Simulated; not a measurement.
# O6HfNa2H6, PBE: a self-consistent calculation at fixed positions

Program: an electronic-structure code (development build), plane waves with its own PAW datasets. The cell is strained, with displaced atoms. It was generated, and needn't be a real material.

## Input

Lengths are in Å, energies in eV and positions fractional. Keys for the starting density, mixing and convergence are left out.

```yaml
crystal:
  lattice:
    - [2.919776, 1.634427, 4.654373]
    - [-3.105698, 1.758326, 4.72686]
    - [0.014338, -3.427063, 4.703169]
  atoms:
    - { symbol: O, position: [0.592164, 0.862485, 0.28762] }
    - { symbol: O, position: [0.290404, 0.586038, 0.872251] }
    - { symbol: O, position: [0.868788, 0.286754, 0.588727] }
    - { symbol: O, position: [0.408305, 0.136218, 0.712239] }
    - { symbol: O, position: [0.7083, 0.410645, 0.135296] }
    - { symbol: O, position: [0.136286, 0.706409, 0.414125] }
    - { symbol: Hf, position: [0.50164, 0.499261, 0.503996] }
    - { symbol: Na, position: [0.831215, 0.831391, 0.833166] }
    - { symbol: Na, position: [0.164996, 0.167989, 0.169212] }
    - { symbol: H, position: [0.640396, 0.93844, 0.371103] }
    - { symbol: H, position: [0.367188, 0.638263, 0.943076] }
    - { symbol: H, position: [0.939788, 0.370292, 0.641068] }
    - { symbol: H, position: [0.355365, 0.06295, 0.628995] }
    - { symbol: H, position: [0.629403, 0.361498, 0.058729] }
    - { symbol: H, position: [0.0632, 0.631957, 0.357664] }
kpoints:
  mp_grid: { grid: [4, 4, 4], shift: [0.0, 0.0, 0.0] }
magnetization:
  spin_polarized: false
scf:
  occupations: { method: fermi_dirac }
  lower_state_search: "off"
hamiltonian:
  pseudopotentials: { kind: paw }
  xc: pbe
basis:
  ecutwfc: 420
```

## Result

- Free energy: -22203.5505 eV per cell, -1480.2367 eV per atom (its zero depends on the PAW datasets)
- Energy extrapolated to zero smearing: -22203.5505 eV per cell
- Valence electrons: 86
- k-points at the start of the run: 36
- Spin: not polarised

Electrons near each atom are the smooth valence density's integral over a sphere (radii in Å: O 0.95, Hf 1.40, Na 1.40, H 0.66). The spheres may overlap, only waves up to 11 Å⁻¹ are summed, and the values aren't ionic charges.

| Atom | Electrons |
|---|---|
| O 1 | 5.87 |
| O 2 | 5.92 |
| O 3 | 5.89 |
| O 4 | 5.86 |
| O 5 | 5.90 |
| O 6 | 5.90 |
| Hf 7 | 24.44 |
| Na 8 | 8.38 |
| Na 9 | 8.38 |
| H 10 | 1.01 |
| H 11 | 1.13 |
| H 12 | 1.03 |
| H 13 | 1.00 |
| H 14 | 1.06 |
| H 15 | 1.08 |

Long-wave Fourier components of the smooth valence density, as its integral over the cell times exp(-iG·r), in electrons:

| h k l | d, Å | Re | Im |
|---|---|---|---|
| 0 1 0 | 4.980 | -19.6 | -0.22 |
| 0 0 1 | 4.821 | -18.9 | 0.37 |
| 1 0 0 | 4.758 | -18.9 | 0.16 |
| 1 1 1 | 4.694 | -33.9 | 0.55 |
| 1 0 1 | 4.191 | 15.8 | -0.60 |
| 0 1 1 | 4.176 | 16.1 | -0.11 |
| 1 1 0 | 4.130 | 15.9 | -0.09 |
| 0 1 -1 | 3.024 | 16.9 | 0.47 |
| 1 -1 0 | 3.010 | 17.5 | 0.20 |
| 1 2 1 | 2.955 | 7.44 | -0.40 |
| 1 0 -1 | 2.918 | 16.5 | 0.30 |
| 1 1 2 | 2.909 | 7.88 | -0.63 |
| 2 1 1 | 2.865 | 7.28 | -0.77 |
| 1 -1 1 | 2.589 | -3.81 | 0.64 |

This state isn't known to be the ground state.
